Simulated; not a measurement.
# Ge18Ta9, a composed functional: a self-consistent calculation at fixed positions

Program: an electronic-structure code (development build), plane waves with its own PAW datasets. The cell is a slab in vacuum. It was generated, and needn't be a real material.

## Input

Lengths are in Å, energies in eV and positions fractional. Keys for the starting density, mixing and convergence are left out.

```yaml
crystal:
  lattice:
    - [5.019783, 0.0, 0.0]
    - [2.413396, 4.270785, 0.0]
    - [0.0, 0.0, 35.27182071]
  atoms:
    - { symbol: Ge, position: [0.178364, 0.145025, 0.24098558] }
    - { symbol: Ge, position: [0.141971, 0.147583, 0.43340443] }
    - { symbol: Ge, position: [0.12607, 0.145773, 0.62757381] }
    - { symbol: Ge, position: [0.809164, 0.339404, 0.30734082] }
    - { symbol: Ge, position: [0.794825, 0.309525, 0.50151294] }
    - { symbol: Ge, position: [0.806463, 0.287213, 0.69381735] }
    - { symbol: Ge, position: [0.661986, 0.138274, 0.37282721] }
    - { symbol: Ge, position: [0.614227, 0.162978, 0.5631522] }
    - { symbol: Ge, position: [0.626521, 0.123689, 0.75707804] }
    - { symbol: Ge, position: [0.835533, 0.834709, 0.24196704] }
    - { symbol: Ge, position: [0.813803, 0.816807, 0.43768278] }
    - { symbol: Ge, position: [0.790625, 0.812423, 0.63080569] }
    - { symbol: Ge, position: [0.145847, 0.67338, 0.30426916] }
    - { symbol: Ge, position: [0.136975, 0.67428, 0.50112933] }
    - { symbol: Ge, position: [0.128732, 0.642548, 0.69135453] }
    - { symbol: Ge, position: [0.297951, 0.832744, 0.37226414] }
    - { symbol: Ge, position: [0.272082, 0.844456, 0.56518655] }
    - { symbol: Ge, position: [0.267482, 0.804811, 0.75522772] }
    - { symbol: Ta, position: [0.511523, 0.478583, 0.24234516] }
    - { symbol: Ta, position: [0.470821, 0.491066, 0.43528313] }
    - { symbol: Ta, position: [0.447879, 0.491928, 0.6290396] }
    - { symbol: Ta, position: [0.475885, 0.009855, 0.30652507] }
    - { symbol: Ta, position: [0.464302, 0.980767, 0.49984573] }
    - { symbol: Ta, position: [0.445161, 0.98552, 0.69354086] }
    - { symbol: Ta, position: [0.979757, 0.497518, 0.36839596] }
    - { symbol: Ta, position: [0.976308, 0.46729, 0.56187867] }
    - { symbol: Ta, position: [0.945868, 0.479842, 0.75901443] }
kpoints:
  mp_grid: { grid: [4, 4, 1], shift: [0.0, 0.0, 0.0] }
magnetization:
  spin_polarized: false
scf:
  occupations: { method: fermi_dirac }
  lower_state_search: "off"
hamiltonian:
  pseudopotentials: { kind: paw }
  xc: { exchange: rpw86, correlation: pbe }
efield:
  axis: 3
  dipole_correction: true
basis:
  ecutwfc: 420
```

## Result

- Free energy: -167912.0649 eV per cell, -6218.9654 eV per atom (its zero depends on the PAW datasets)
- Energy extrapolated to zero smearing: -167911.8207 eV per cell
- Valence electrons: 369
- k-points at the start of the run: 10
- Spin: not polarised

Electrons near each atom are the smooth valence density's integral over a sphere (radii in Å: Ge 1.40, Ta 1.40). The spheres may overlap, only waves up to 11 Å⁻¹ are summed, and the values aren't ionic charges.

| Atom | Electrons |
|---|---|
| Ge 1 | 12.96 |
| Ge 2 | 13.16 |
| Ge 3 | 13.19 |
| Ge 4 | 13.18 |
| Ge 5 | 13.23 |
| Ge 6 | 13.17 |
| Ge 7 | 13.19 |
| Ge 8 | 13.17 |
| Ge 9 | 13.01 |
| Ge 10 | 13.01 |
| Ge 11 | 13.15 |
| Ge 12 | 13.12 |
| Ge 13 | 13.18 |
| Ge 14 | 13.24 |
| Ge 15 | 13.26 |
| Ge 16 | 13.19 |
| Ge 17 | 13.25 |
| Ge 18 | 13.02 |
| Ta 19 | 11.04 |
| Ta 20 | 11.18 |
| Ta 21 | 11.18 |
| Ta 22 | 11.15 |
| Ta 23 | 11.22 |
| Ta 24 | 11.25 |
| Ta 25 | 11.21 |
| Ta 26 | 11.27 |
| Ta 27 | 10.98 |

Long-wave Fourier components of the smooth valence density, as its integral over the cell times exp(-iG·r), in electrons:

| h k l | d, Å | Re | Im |
|---|---|---|---|
| 0 0 1 | 35.272 | -197 | -0.06 |
| 0 0 2 | 17.636 | -49.1 | -1.07 |
| 0 0 3 | 11.757 | 50.0 | 0.74 |
| 0 0 4 | 8.818 | 45.9 | 0.81 |
| 0 0 5 | 7.054 | -15.0 | 0.30 |
| 0 0 6 | 5.879 | -37.3 | -3.16 |
| 0 0 7 | 5.039 | -6.06 | 3.81 |
| 0 0 8 | 4.409 | 29.5 | -3.67 |
| 1 0 0 | 4.370 | 11.5 | -2.77 |
| 1 0 1 | 4.337 | -4.30 | 0.78 |
| 1 0 -1 | 4.337 | -7.75 | 3.66 |
| 1 1 0 | 4.285 | 11.0 | 4.84 |
| 0 1 0 | 4.271 | 15.8 | 1.10 |
| 1 1 1 | 4.254 | -9.06 | 1.63 |

This state isn't known to be the ground state.
